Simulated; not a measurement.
# IrS, PBE: a self-consistent calculation at fixed positions

Program: an electronic-structure code (development build), plane waves with its own PAW datasets. The cell is a known structure type with other elements put in, then strained and with its atoms displaced. It was generated, and needn't be a real material.

## Input

Lengths are in Å, energies in eV and positions fractional. Keys for the starting density, mixing and convergence are left out.

```yaml
crystal:
  lattice:
    - [0.041303, 2.59366, 2.569417]
    - [2.698545, -0.036669, 2.64739]
    - [2.658536, 2.631624, 0.00334]
  atoms:
    - { symbol: Ir, position: [0.96142, 0.060993, 0.962182] }
    - { symbol: S, position: [0.251126, 0.18227, 0.275921] }
kpoints:
  mp_grid: { grid: [6, 6, 6], shift: [0.0, 0.5, 0.5] }
magnetization:
  spin_polarized: false
scf:
  occupations: { method: fermi_dirac, width: 0.0829 }
  lower_state_search: "off"
hamiltonian:
  pseudopotentials: { kind: paw }
  xc: pbe
basis:
  ecutwfc: 420
```

## Result

- Free energy: -12836.4474 eV per cell, -6418.2237 eV per atom (its zero depends on the PAW datasets)
- Energy extrapolated to zero smearing: -12836.4275 eV per cell
- Valence electrons: 23
- k-points at the start of the run: 108
- Spin: not polarised

Electrons near each atom are the smooth valence density's integral over a sphere (radii in Å: Ir 1.40, S 1.32). The spheres may overlap, only waves up to 11 Å⁻¹ are summed, and the values aren't ionic charges.

| Atom | Electrons |
|---|---|
| Ir 1 | 16.39 |
| S 2 | 6.12 |

Long-wave Fourier components of the smooth valence density, as its integral over the cell times exp(-iG·r), in electrons:

| h k l | d, Å | Re | Im |
|---|---|---|---|
| 0 1 0 | 3.098 | 10.5 | -6.27 |
| 1 1 1 | 3.041 | 9.36 | 3.51 |
| 0 0 1 | 3.036 | 9.36 | -0.17 |
| 1 0 0 | 2.978 | 9.57 | -0.12 |
| 0 1 1 | 2.657 | 6.68 | -1.81 |
| 1 0 1 | 2.630 | 5.69 | 4.38 |
| 1 1 0 | 2.605 | 6.68 | -2.00 |
| 1 2 1 | 1.889 | 5.37 | -1.03 |
| 0 1 -1 | 1.878 | 4.58 | -2.58 |
| 1 1 2 | 1.870 | 5.28 | 1.69 |
| 1 -1 0 | 1.868 | 4.57 | 2.66 |
| 1 0 -1 | 1.832 | 5.30 | 0.10 |
| 2 1 1 | 1.825 | 4.95 | 1.69 |
| 0 2 1 | 1.615 | 2.89 | -1.71 |

This state isn't known to be the ground state.
